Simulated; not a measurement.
# OsHf, PBE with spin-orbit coupling: a self-consistent calculation at fixed positions

Program: an electronic-structure code (development build), plane waves with its own PAW datasets. The cell matches entry 1523505 of the Crystallography Open Database, at 1.044 times its volume per atom.

## Input

Lengths are in Å, energies in eV and positions fractional. Keys for the starting density, mixing and convergence are left out.

```yaml
crystal:
  lattice:
    - [3.286142, 0.0, 0.0]
    - [0.0, 3.286142, 0.0]
    - [0.0, 0.0, 3.286142]
  atoms:
    - { symbol: Os, position: [0.5, 0.5, 0.5] }
    - { symbol: Hf, position: [0.0, 0.0, 0.0] }
kpoints:
  mp_grid: { grid: [6, 6, 6], shift: [0.0, 0.0, 0.0] }
magnetization:
  noncollinear: true
  spin_orbit: true
scf:
  occupations: { method: fermi_dirac }
hamiltonian:
  pseudopotentials: { kind: paw_fr }
  xc: pbe
basis:
  ecutwfc: 420
```

## Result

- Free energy: -27155.1137 eV per cell, -13577.5568 eV per atom (its zero depends on the PAW datasets)
- Energy extrapolated to zero smearing: -27155.1066 eV per cell
- Valence electrons: 42
- k-points at the start of the run: 20
- Spin: spinor wavefunctions, with every site's spin moment under 0.01 μB

Electrons near each atom are the smooth valence density's integral over a sphere (radii in Å: Os 1.40, Hf 1.40). The spheres may overlap, only waves up to 11 Å⁻¹ are summed, and the values aren't ionic charges.

| Atom | Electrons |
|---|---|
| Os 1 | 14.84 |
| Hf 2 | 24.14 |

Long-wave Fourier components of the smooth valence density, as its integral over the cell times exp(-iG·r), in electrons:

| h k l | d, Å | Re | Im |
|---|---|---|---|
| 0 0 1 | 3.286 | 8.49 | 0.00 |
| 0 1 0 | 3.286 | 8.49 | 0.00 |
| 1 0 0 | 3.286 | 8.49 | 0.00 |
| 0 1 1 | 2.324 | 20.7 | 0.00 |
| 0 1 -1 | 2.324 | 20.7 | 0.00 |
| 1 0 1 | 2.324 | 20.7 | 0.00 |
| 1 0 -1 | 2.324 | 20.7 | 0.00 |
| 1 1 0 | 2.324 | 20.7 | 0.00 |
| 1 -1 0 | 2.324 | 20.7 | 0.00 |
| 1 1 1 | 1.897 | 6.85 | 0.00 |
| 1 1 -1 | 1.897 | 6.85 | 0.00 |
| 1 -1 1 | 1.897 | 6.85 | 0.00 |
| 1 -1 -1 | 1.897 | 6.85 | 0.00 |
| 0 0 2 | 1.643 | 12.4 | 0.00 |

This state isn't known to be the ground state.
